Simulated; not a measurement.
# Cu4Se6Sn2, r2SCAN: a self-consistent calculation at fixed positions

Program: an electronic-structure code (development build), plane waves with its own PAW datasets. The cell is disordered. It was generated, and needn't be a real material.

## Input

Lengths are in Å, energies in eV and positions fractional. Keys for the starting density, mixing and convergence are left out.

```yaml
crystal:
  lattice:
    - [7.039843, 0.279422, 0.281938]
    - [-0.032821, 6.867374, 0.541502]
    - [1.038011, -0.101839, 5.830015]
  atoms:
    - { symbol: Cu, position: [0.097946, 0.329057, 0.705211] }
    - { symbol: Cu, position: [0.04806, 0.796833, 0.459717] }
    - { symbol: Cu, position: [0.012444, 0.933143, 0.930921] }
    - { symbol: Cu, position: [0.673959, 0.738993, 0.836156] }
    - { symbol: Se, position: [0.293234, 0.509417, 0.079004] }
    - { symbol: Se, position: [0.383717, 0.627512, 0.601358] }
    - { symbol: Se, position: [0.668119, 0.887396, 0.3731] }
    - { symbol: Se, position: [0.730441, 0.148979, 0.721878] }
    - { symbol: Se, position: [0.995743, 0.192855, 0.297509] }
    - { symbol: Se, position: [0.883937, 0.567252, 0.164812] }
    - { symbol: Sn, position: [0.563741, 0.301813, 0.332178] }
    - { symbol: Sn, position: [0.367991, 0.996136, 0.114356] }
kpoints:
  mp_grid: { grid: [3, 3, 3], shift: [0.0, 0.5, 0.0] }
magnetization:
  spin_polarized: false
scf:
  occupations: { method: fermi_dirac, width: 0.1025 }
  lower_state_search: "off"
hamiltonian:
  pseudopotentials: { kind: paw }
  xc: r2scan
basis:
  ecutwfc: 500
```

## Result

- Free energy: -71464.8746 eV per cell, -5955.4062 eV per atom (its zero depends on the PAW datasets)
- Energy extrapolated to zero smearing: -71464.7687 eV per cell
- Valence electrons: 200
- k-points at the start of the run: 14
- Spin: not polarised

Electrons near each atom are the smooth valence density's integral over a sphere (radii in Å: Cu 1.40, Se 1.40, Sn 1.40). The spheres may overlap, only waves up to 11 Å⁻¹ are summed, and the values aren't ionic charges.

| Atom | Electrons |
|---|---|
| Cu 1 | 17.93 |
| Cu 2 | 18.02 |
| Cu 3 | 18.05 |
| Cu 4 | 18.00 |
| Se 5 | 14.80 |
| Se 6 | 14.76 |
| Se 7 | 14.86 |
| Se 8 | 14.83 |
| Se 9 | 14.83 |
| Se 10 | 14.82 |
| Sn 11 | 12.05 |
| Sn 12 | 12.04 |

Long-wave Fourier components of the smooth valence density, as the integral over the cell of the density times exp(-iG·r), in electrons:

| h k l | d, Å | Re | Im |
|---|---|---|---|
| 1 0 0 | 6.886 | 23.4 | 8.16 |
| 0 1 0 | 6.874 | 6.89 | 16.6 |
| 0 0 1 | 5.778 | -2.07 | -3.35 |
| 1 0 1 | 4.976 | -1.14 | -3.90 |
| 1 1 0 | 4.929 | 3.20 | 12.6 |
| 1 -1 0 | 4.803 | 17.0 | 26.8 |
| 0 1 1 | 4.542 | -3.15 | 3.70 |
| 0 1 -1 | 4.313 | 3.44 | 3.86 |
| 1 1 1 | 4.159 | -10.9 | -5.55 |
| 1 0 -1 | 4.026 | 5.15 | -3.93 |
| 1 -1 1 | 3.914 | -18.5 | 1.16 |
| 1 -1 -1 | 3.507 | 43.9 | -22.7 |
| 2 0 0 | 3.443 | 16.4 | -18.6 |
| 1 1 -1 | 3.442 | -15.4 | -15.7 |

This state isn't known to be the ground state.
